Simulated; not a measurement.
# Si4Hf2, a composed functional: a self-consistent calculation at fixed positions

Program: an electronic-structure code (development build), plane waves with its own PAW datasets. The cell is a known structure type with other elements put in, then strained and with its atoms displaced. It was generated, and needn't be a real material.

## Input

Lengths are in Å, energies in eV and positions fractional. Keys for the starting density, mixing and convergence are left out.

```yaml
crystal:
  lattice:
    - [0.030422, 4.006464, -0.055605]
    - [3.792222, 0.030422, -0.038727]
    - [1.975135, 2.110069, -6.511668]
  atoms:
    - { symbol: Si, position: [0.415801, 0.441412, 0.165585] }
    - { symbol: Si, position: [0.150954, 0.682984, 0.656199] }
    - { symbol: Si, position: [0.321577, 0.802055, 0.342102] }
    - { symbol: Si, position: [0.58684, 0.578085, 0.845952] }
    - { symbol: Hf, position: [0.024261, 0.993358, 0.000938] }
    - { symbol: Hf, position: [0.744673, 0.247233, 0.509451] }
kpoints:
  mp_grid: { grid: [3, 3, 2], shift: [0, 0, 0] }
magnetization:
  spin_polarized: false
scf:
  occupations: { method: fermi_dirac }
hamiltonian:
  pseudopotentials: { kind: paw }
  xc:
    exchange: pbe
    correlation: pbe
    exx: { coeff: 0.354, omega: 0.326 }
basis:
  ecutwfc: 420
```

## Result

The hybrid ran on the mesh above. Its free energy and density were then corrected to a 5×5×3 mesh, by adding the change that a PBE run showed between the two meshes.

- Free energy: -33988.4777 eV per cell, -5664.7463 eV per atom (its zero depends on the PAW datasets)
- Valence electrons: 68
- k-points at the start of the run: 10
- Spin: not polarised

Electrons near each atom are the smooth valence density's integral over a sphere (radii in Å: Si 1.40, Hf 1.40). The spheres may overlap, only waves up to 11 Å⁻¹ are summed, and the values aren't ionic charges.

| Atom | Electrons |
|---|---|
| Si 1 | 4.17 |
| Si 2 | 4.05 |
| Si 3 | 4.20 |
| Si 4 | 4.03 |
| Hf 5 | 23.86 |
| Hf 6 | 23.87 |

Long-wave Fourier components of the smooth valence density, as its integral over the cell times exp(-iG·r), in electrons:

| h k l | d, Å | Re | Im |
|---|---|---|---|
| 0 0 1 | 6.462 | -0.05 | 1.14 |
| 1 0 1 | 3.856 | 15.4 | -19.5 |
| 1 0 0 | 3.796 | 16.0 | 13.6 |
| 0 1 1 | 3.658 | 17.5 | 17.6 |
| 0 1 0 | 3.619 | 16.4 | -15.1 |
| 0 0 2 | 3.231 | 34.0 | -2.30 |
| 1 0 2 | 2.975 | 18.3 | 14.0 |
| 1 0 -1 | 2.893 | 18.2 | -19.2 |
| 0 1 2 | 2.874 | 15.1 | -16.2 |
| 0 1 -1 | 2.819 | 15.0 | 16.9 |
| 1 1 1 | 2.774 | -0.11 | -2.27 |
| 1 -1 0 | 2.733 | -0.30 | -3.36 |
| 1 1 2 | 2.581 | 32.1 | -2.96 |
| 1 -1 1 | 2.521 | 31.6 | -3.64 |

This state isn't known to be the ground state.
